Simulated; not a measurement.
# Sr4Pd2F2O6, PBE: a self-consistent calculation at fixed positions

Program: an electronic-structure code (development build), plane waves with its own PAW datasets. The cell is a known structure type with other elements put in, then strained and with its atoms displaced. It was generated, and needn't be a real material.

## Input

Lengths are in Å, energies in eV and positions fractional. Keys for the starting density, mixing and convergence are left out.

```yaml
crystal:
  lattice:
    - [3.813959, 0.124696, -0.154335]
    - [0.124696, 4.016349, -0.017432]
    - [-0.52589, -0.0594, 13.847946]
  atoms:
    - { symbol: Sr, position: [0.248665, 0.193434, 0.123633] }
    - { symbol: Sr, position: [0.782082, 0.767726, 0.8871] }
    - { symbol: Sr, position: [0.282839, 0.294437, 0.392815] }
    - { symbol: Sr, position: [0.789688, 0.728716, 0.600893] }
    - { symbol: Pd, position: [0.683312, 0.713596, 0.255891] }
    - { symbol: Pd, position: [0.217928, 0.216612, 0.731031] }
    - { symbol: F, position: [0.767614, 0.835452, 0.07523] }
    - { symbol: F, position: [0.261945, 0.161028, 0.934685] }
    - { symbol: O, position: [0.273574, 0.810526, 0.244018] }
    - { symbol: O, position: [0.798599, 0.249953, 0.233538] }
    - { symbol: O, position: [0.738188, 0.27337, 0.746742] }
    - { symbol: O, position: [0.276542, 0.701818, 0.740842] }
    - { symbol: O, position: [0.747193, 0.805772, 0.399083] }
    - { symbol: O, position: [0.285311, 0.214164, 0.580566] }
kpoints:
  mp_grid: { grid: [5, 5, 2], shift: [0.0, 0.5, 0.5] }
magnetization:
  spin_polarized: false
scf:
  occupations: { method: fermi_dirac }
  lower_state_search: "off"
hamiltonian:
  pseudopotentials: { kind: paw }
  xc: pbe
basis:
  ecutwfc: 420
```

## Result

- Free energy: -33148.1472 eV per cell, -2367.7248 eV per atom (its zero depends on the PAW datasets)
- Energy extrapolated to zero smearing: -33148.0369 eV per cell
- Valence electrons: 126
- k-points at the start of the run: 25
- Spin: not polarised

Electrons near each atom are the smooth valence density's integral over a sphere (radii in Å: Sr 1.40, Pd 1.40, F 0.96, O 0.95). The spheres may overlap, only waves up to 11 Å⁻¹ are summed, and the values aren't ionic charges.

| Atom | Electrons |
|---|---|
| Sr 1 | 8.22 |
| Sr 2 | 8.00 |
| Sr 3 | 8.04 |
| Sr 4 | 8.04 |
| Pd 5 | 18.71 |
| Pd 6 | 17.90 |
| F 7 | 6.70 |
| F 8 | 6.69 |
| O 9 | 6.04 |
| O 10 | 5.69 |
| O 11 | 5.71 |
| O 12 | 5.65 |
| O 13 | 5.59 |
| O 14 | 5.55 |

Long-wave Fourier components of the smooth valence density, as its integral over the cell times exp(-iG·r), in electrons:

| h k l | d, Å | Re | Im |
|---|---|---|---|
| 0 0 1 | 13.815 | -1.01 | -1.86 |
| 0 0 2 | 6.908 | -36.1 | -5.10 |
| 0 0 3 | 4.605 | 7.07 | 1.64 |
| 0 1 0 | 4.010 | 9.26 | -0.29 |
| 0 1 -1 | 3.856 | -13.6 | 0.56 |
| 0 1 1 | 3.846 | 28.1 | 1.71 |
| 1 0 0 | 3.800 | -2.69 | -1.07 |
| 1 0 -1 | 3.739 | -18.7 | -5.66 |
| 1 0 1 | 3.593 | 22.4 | 8.88 |
| 0 1 -2 | 3.475 | 10.5 | 2.10 |
| 0 1 2 | 3.461 | 0.22 | -2.56 |
| 0 0 4 | 3.454 | 14.2 | 7.41 |
| 1 0 -2 | 3.445 | 6.60 | 2.58 |
| 1 0 2 | 3.225 | -0.72 | -2.32 |

This state isn't known to be the ground state.
